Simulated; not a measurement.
# RbN, revPBE: a self-consistent calculation at fixed positions

Program: an electronic-structure code (development build), plane waves with its own PAW datasets. The cell is a known structure type with other elements put in, then strained and with its atoms displaced. It was generated, and needn't be a real material.

## Input

Lengths are in Å, energies in eV and positions fractional. Keys for the starting density, mixing and convergence are left out.

```yaml
crystal:
  lattice:
    - [0.009068, 2.651036, 2.821462]
    - [2.782249, 0.011083, 2.819448]
    - [2.760056, 2.626828, 0.033276]
  atoms:
    - { symbol: Rb, position: [0.067528, 0.964755, 0.969488] }
    - { symbol: "N", position: [0.518306, 0.378612, 0.56912] }
kpoints:
  mp_grid: { grid: [6, 6, 6], shift: [0.5, 0.0, 0.0] }
magnetization:
  spin_polarized: false
scf:
  occupations: { method: fermi_dirac }
  lower_state_search: "off"
hamiltonian:
  pseudopotentials: { kind: paw }
  xc: revpbe
basis:
  ecutwfc: 420
```

## Result

- Free energy: -3653.0257 eV per cell, -1826.5128 eV per atom (its zero depends on the PAW datasets)
- Energy extrapolated to zero smearing: -3652.9424 eV per cell
- Valence electrons: 14
- k-points at the start of the run: 108
- Spin: not polarised

Electrons near each atom are the smooth valence density's integral over a sphere (radii in Å: Rb 1.40, N 1.02). The spheres may overlap, only waves up to 11 Å⁻¹ are summed, and the values aren't ionic charges.

| Atom | Electrons |
|---|---|
| Rb 1 | 7.59 |
| N 2 | 4.40 |

Long-wave Fourier components of the smooth valence density, as its integral over the cell times exp(-iG·r), in electrons:

| h k l | d, Å | Re | Im |
|---|---|---|---|
| 1 1 1 | 3.174 | 1.01 | -0.80 |
| 1 0 0 | 3.162 | 0.56 | -1.42 |
| 0 1 0 | 3.157 | 1.80 | -1.44 |
| 0 0 1 | 3.124 | 1.16 | 2.29 |
| 1 1 0 | 2.804 | 6.28 | 1.18 |
| 0 1 1 | 2.767 | 6.34 | 2.49 |
| 1 0 1 | 2.633 | 5.90 | -2.36 |
| 1 2 1 | 1.980 | 2.78 | 1.95 |
| 1 0 -1 | 1.958 | 3.15 | -0.38 |
| 2 1 1 | 1.932 | 3.33 | -0.49 |
| 1 -1 0 | 1.912 | 2.38 | -2.31 |
| 0 1 -1 | 1.907 | 2.19 | 1.73 |
| 1 1 2 | 1.903 | 3.22 | -0.12 |
| 2 2 1 | 1.689 | 0.03 | -1.28 |

This state isn't known to be the ground state.
